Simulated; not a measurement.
# Ru4Th2, ωPBEh: a self-consistent calculation at fixed positions

Program: an electronic-structure code (development build), plane waves with its own PAW datasets. The cell matches entry 1537794 of the Crystallography Open Database, at 1.038 times its volume per atom.

## Input

Lengths are in Å, energies in eV and positions fractional. Keys for the starting density, mixing and convergence are left out.

```yaml
crystal:
  lattice:
    - [0.0, 3.87406918, 3.87406918]
    - [3.87406918, 0.0, 3.87406918]
    - [3.87406918, 3.87406918, 0.0]
  atoms:
    - { symbol: Ru, position: [0.625, 0.625, 0.625], spin: 2.0 }
    - { symbol: Ru, position: [0.125, 0.625, 0.625], spin: 2.0 }
    - { symbol: Ru, position: [0.625, 0.625, 0.125], spin: 2.0 }
    - { symbol: Ru, position: [0.625, 0.125, 0.625], spin: 2.0 }
    - { symbol: Th, position: [0.0, 0.0, 0.0], spin: 0.0 }
    - { symbol: Th, position: [0.25, 0.25, 0.25], spin: 0.0 }
kpoints:
  mp_grid: { grid: [4, 4, 4], shift: [0, 0, 0] }
magnetization:
  spin_polarized: true
scf:
  occupations: { method: fermi_dirac }
hamiltonian:
  pseudopotentials: { kind: paw }
  xc: wpbeh
basis:
  ecutwfc: 420
```

## Result

- Free energy: -49958.2930 eV per cell, -8326.3822 eV per atom (its zero depends on the PAW datasets)
- Energy extrapolated to zero smearing: -49958.2192 eV per cell
- Valence electrons: 88
- k-points at the start of the run: 8
- Spin: collinear
- Total spin moment of the cell: about -1.8 μB

Electrons near each atom are the smooth valence density's integral over a sphere (radii in Å: Ru 1.40, Th 1.40). The spheres may overlap, only waves up to 11 Å⁻¹ are summed, and the values aren't ionic charges. The spin moments are the program's own, from other spheres that don't overlap.

| Atom | Electrons | Spin moment, μB |
|---|---|---|
| Ru 1 | 15.20 | -0.55 |
| Ru 2 | 15.20 | -0.55 |
| Ru 3 | 15.20 | -0.55 |
| Ru 4 | 15.20 | -0.55 |
| Th 5 | 8.59 | 0.11 |
| Th 6 | 8.59 | 0.11 |

Long-wave Fourier components of the smooth valence density, as its integral over the cell times exp(-iG·r), in electrons:

| h k l | d, Å | Re | Im |
|---|---|---|---|
| 0 0 1 | 4.473 | -11.0 | 11.0 |
| 0 1 0 | 4.473 | -11.0 | 11.0 |
| 1 0 0 | 4.473 | -11.0 | 11.0 |
| 1 1 1 | 4.473 | -11.0 | -11.0 |
| 0 1 -1 | 2.739 | 5.97 | 0.00 |
| 1 0 -1 | 2.739 | 5.97 | 0.00 |
| 1 1 2 | 2.739 | 5.97 | 0.00 |
| 1 2 1 | 2.739 | 5.97 | 0.00 |
| 1 -1 0 | 2.739 | 5.97 | 0.00 |
| 2 1 1 | 2.739 | 5.97 | 0.00 |
| 0 1 2 | 2.336 | 12.2 | 12.2 |
| 0 2 1 | 2.336 | 12.2 | 12.2 |
| 1 0 2 | 2.336 | 12.2 | 12.2 |
| 1 1 -1 | 2.336 | 12.2 | -12.2 |

This state isn't known to be the ground state.
